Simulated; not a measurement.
# In3Dy3Pt3, PBE: a self-consistent calculation at fixed positions

Program: an electronic-structure code (development build), plane waves with its own PAW datasets. The cell is strained, with displaced atoms. It was generated, and needn't be a real material.

## Input

Lengths are in Å, energies in eV and positions fractional. Keys for the starting density, mixing and convergence are left out.

```yaml
crystal:
  lattice:
    - [3.753501, 6.44053, 0.042444]
    - [-3.906016, 6.528585, 0.0796]
    - [-0.018872, 0.035789, 3.826031]
  atoms:
    - { symbol: In, position: [0.249276, 0.775056, 0.0322] }
    - { symbol: In, position: [0.741357, 0.992014, 0.025691] }
    - { symbol: In, position: [0.061552, 0.191356, 0.023915] }
    - { symbol: Dy, position: [0.607502, 0.382835, 0.547933] }
    - { symbol: Dy, position: [0.410645, 0.984001, 0.521682] }
    - { symbol: Dy, position: [0.002086, 0.565793, 0.578788] }
    - { symbol: Pt, position: [0.367078, 0.311812, 0.135111] }
    - { symbol: Pt, position: [0.660644, 0.707353, 0.007527] }
    - { symbol: Pt, position: [0.065638, 0.929247, 0.513203] }
kpoints:
  mp_grid: { grid: [3, 3, 5], shift: [0.0, 0.0, 0.5] }
magnetization:
  spin_polarized: false
scf:
  occupations: { method: fermi_dirac }
  lower_state_search: "off"
hamiltonian:
  pseudopotentials: { kind: paw }
  xc: pbe
basis:
  ecutwfc: 420
```

## Result

- Free energy: -86172.5070 eV per cell, -9574.7230 eV per atom (its zero depends on the PAW datasets)
- Energy extrapolated to zero smearing: -86171.3663 eV per cell
- Valence electrons: 153
- k-points at the start of the run: 23
- Spin: not polarised

Electrons near each atom are the smooth valence density's integral over a sphere (radii in Å: In 1.40, Dy 1.40, Pt 1.40). The spheres may overlap, only waves up to 11 Å⁻¹ are summed, and the values aren't ionic charges.

| Atom | Electrons |
|---|---|
| In 1 | 12.15 |
| In 2 | 11.71 |
| In 3 | 11.69 |
| Dy 4 | 17.94 |
| Dy 5 | 18.19 |
| Dy 6 | 17.94 |
| Pt 7 | 17.10 |
| Pt 8 | 17.15 |
| Pt 9 | 17.49 |

Long-wave Fourier components of the smooth valence density, as the integral over the cell of the density times exp(-iG·r), in electrons:

| h k l | d, Å | Re | Im |
|---|---|---|---|
| 0 1 0 | 6.661 | 9.71 | 5.76 |
| 1 0 0 | 6.528 | -5.86 | -7.68 |
| 1 1 0 | 6.482 | -4.40 | -1.13 |
| 1 -1 0 | 3.829 | 6.28 | -23.2 |
| 0 0 1 | 3.825 | -6.00 | -0.71 |
| 1 2 0 | 3.801 | 18.1 | -16.3 |
| 2 1 0 | 3.727 | 3.35 | -1.12 |
| 0 1 1 | 3.343 | -5.18 | -2.27 |
| 0 2 0 | 3.331 | 6.79 | 15.7 |
| 1 1 1 | 3.322 | -2.09 | -0.39 |
| 1 0 1 | 3.302 | -13.8 | 13.1 |
| 1 0 -1 | 3.299 | 2.23 | -2.59 |
| 0 1 -1 | 3.292 | 10.2 | 6.99 |
| 1 1 -1 | 3.268 | -13.3 | -1.23 |

This state isn't known to be the ground state. Spin polarisation was switched off, and a magnetic state may lie much lower.
